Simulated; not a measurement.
# CsCo2Si2, r2SCAN: a self-consistent calculation at fixed positions

Program: an electronic-structure code (development build), plane waves with its own PAW datasets. The cell is a known structure type with other elements put in, then strained and with its atoms displaced. It was generated, and needn't be a real material.

## Input

Lengths are in Å, energies in eV and positions fractional. Keys for the starting density, mixing and convergence are left out.

```yaml
crystal:
  lattice:
    - [-0.022643, 4.209716, 0.03227]
    - [4.467898, -0.022643, -0.046762]
    - [2.277261, 2.055834, -5.277552]
  atoms:
    - { symbol: Cs, position: [0.994592, 0.951113, 0.013476] }
    - { symbol: Co, position: [0.823224, 0.278124, 0.469511] }
    - { symbol: Co, position: [0.185576, 0.77094, 0.496417] }
    - { symbol: Si, position: [0.414665, 0.385052, 0.245408] }
    - { symbol: Si, position: [0.562655, 0.633028, 0.749475] }
kpoints:
  mp_grid: { grid: [5, 5, 4], shift: [0.5, 0.5, 0.0] }
magnetization:
  spin_polarized: false
scf:
  occupations: { method: fermi_dirac }
  lower_state_search: "off"
hamiltonian:
  pseudopotentials: { kind: paw }
  xc: r2scan
basis:
  ecutwfc: 500
```

## Result

- Free energy: -17223.5374 eV per cell, -3444.7075 eV per atom (its zero depends on the PAW datasets)
- Energy extrapolated to zero smearing: -17223.4634 eV per cell
- Valence electrons: 51
- k-points at the start of the run: 51
- Spin: not polarised

Electrons near each atom are the smooth valence density's integral over a sphere (radii in Å: Cs 1.40, Co 1.39, Si 1.40). The spheres may overlap, only waves up to 11 Å⁻¹ are summed, and the values aren't ionic charges.

| Atom | Electrons |
|---|---|
| Cs 1 | 6.81 |
| Co 2 | 16.49 |
| Co 3 | 16.46 |
| Si 4 | 3.29 |
| Si 5 | 3.16 |

Long-wave Fourier components of the smooth valence density, as its integral over the cell times exp(-iG·r), in electrons:

| h k l | d, Å | Re | Im |
|---|---|---|---|
| 0 0 1 | 5.269 | -24.2 | -3.77 |
| 0 1 1 | 4.144 | 0.04 | 1.29 |
| 0 1 0 | 4.082 | 1.08 | 1.69 |
| 1 0 0 | 3.929 | 13.1 | -0.43 |
| 1 0 1 | 3.889 | -6.72 | -1.11 |
| 1 -1 0 | 3.079 | -18.1 | -3.48 |
| 1 1 1 | 3.048 | -18.6 | 2.61 |
| 0 1 2 | 2.789 | 7.26 | 0.56 |
| 0 1 -1 | 2.734 | 5.82 | 0.15 |
| 1 0 -1 | 2.717 | -8.73 | 1.89 |
| 1 -1 -1 | 2.688 | 23.5 | 0.03 |
| 1 0 2 | 2.678 | 9.48 | 0.98 |
| 1 1 2 | 2.642 | 24.3 | 1.06 |
| 0 0 2 | 2.635 | 23.3 | 4.51 |

This state isn't known to be the ground state.
